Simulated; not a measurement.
# Te4CdAl2, HSE06: a self-consistent calculation at fixed positions

Program: an electronic-structure code (development build), plane waves with its own PAW datasets. The cell matches entry 1537370 of the Crystallography Open Database, at 0.986 times its volume per atom.

## Input

Lengths are in Å, energies in eV and positions fractional. Keys for the starting density, mixing and convergence are left out.

```yaml
crystal:
  lattice:
    - [0.0, 5.982947, 0.0]
    - [5.982947, 0.0, 0.0]
    - [2.991473, 2.991473, -6.076508]
  atoms:
    - { symbol: Te, position: [0.375, 0.375, 0.75] }
    - { symbol: Te, position: [0.625, 0.125, 0.25] }
    - { symbol: Te, position: [0.875, 0.875, 0.75] }
    - { symbol: Te, position: [0.125, 0.625, 0.25] }
    - { symbol: Cd, position: [0.0, 0.0, 0.0] }
    - { symbol: Al, position: [0.75, 0.25, 0.5] }
    - { symbol: Al, position: [0.5, 0.5, 0.0] }
kpoints:
  mp_grid: { grid: [2, 2, 2], shift: [0, 0, 0] }
magnetization:
  spin_polarized: false
scf:
  occupations: { method: fermi_dirac }
hamiltonian:
  pseudopotentials: { kind: paw }
  xc: hse06
basis:
  ecutwfc: 420
```

## Result

The hybrid ran on the mesh above. Its free energy and density were then corrected to a 4×4×3 mesh, by adding the change that a PBE run showed between the two meshes.

- Free energy: -37274.5118 eV per cell, -5324.9303 eV per atom (its zero depends on the PAW datasets)
- Valence electrons: 90
- k-points at the start of the run: 4
- Spin: not polarised

Electrons near each atom are the smooth valence density's integral over a sphere (radii in Å: Te 1.40, Cd 1.40, Al 1.40). The spheres may overlap, only waves up to 11 Å⁻¹ are summed, and the values aren't ionic charges.

| Atom | Electrons |
|---|---|
| Te 1 | 14.28 |
| Te 2 | 14.28 |
| Te 3 | 14.28 |
| Te 4 | 14.28 |
| Cd 5 | 19.04 |
| Al 6 | 2.11 |
| Al 7 | 2.10 |

Long-wave Fourier components of the smooth valence density, as its integral over the cell times exp(-iG·r), in electrons:

| h k l | d, Å | Re | Im |
|---|---|---|---|
| 0 0 1 | 6.077 | 17.8 | 0.00 |
| 0 1 1 | 5.368 | 15.6 | 1.63 |
| 1 0 1 | 5.368 | 15.6 | -1.63 |
| 0 1 0 | 5.368 | 15.6 | -1.63 |
| 1 0 0 | 5.368 | 15.6 | 1.63 |
| 1 1 1 | 4.231 | 15.9 | 0.00 |
| 1 -1 0 | 4.231 | 15.9 | 0.00 |
| 1 1 0 | 3.472 | 16.2 | 42.4 |
| 1 -1 1 | 3.472 | 16.2 | 42.4 |
| 1 -1 -1 | 3.472 | 16.2 | -42.4 |
| 1 1 2 | 3.472 | 16.2 | -42.4 |
| 0 1 2 | 3.354 | 13.8 | -0.53 |
| 1 0 2 | 3.354 | 13.8 | 0.53 |
| 0 1 -1 | 3.354 | 13.8 | 0.53 |

This state isn't known to be the ground state.
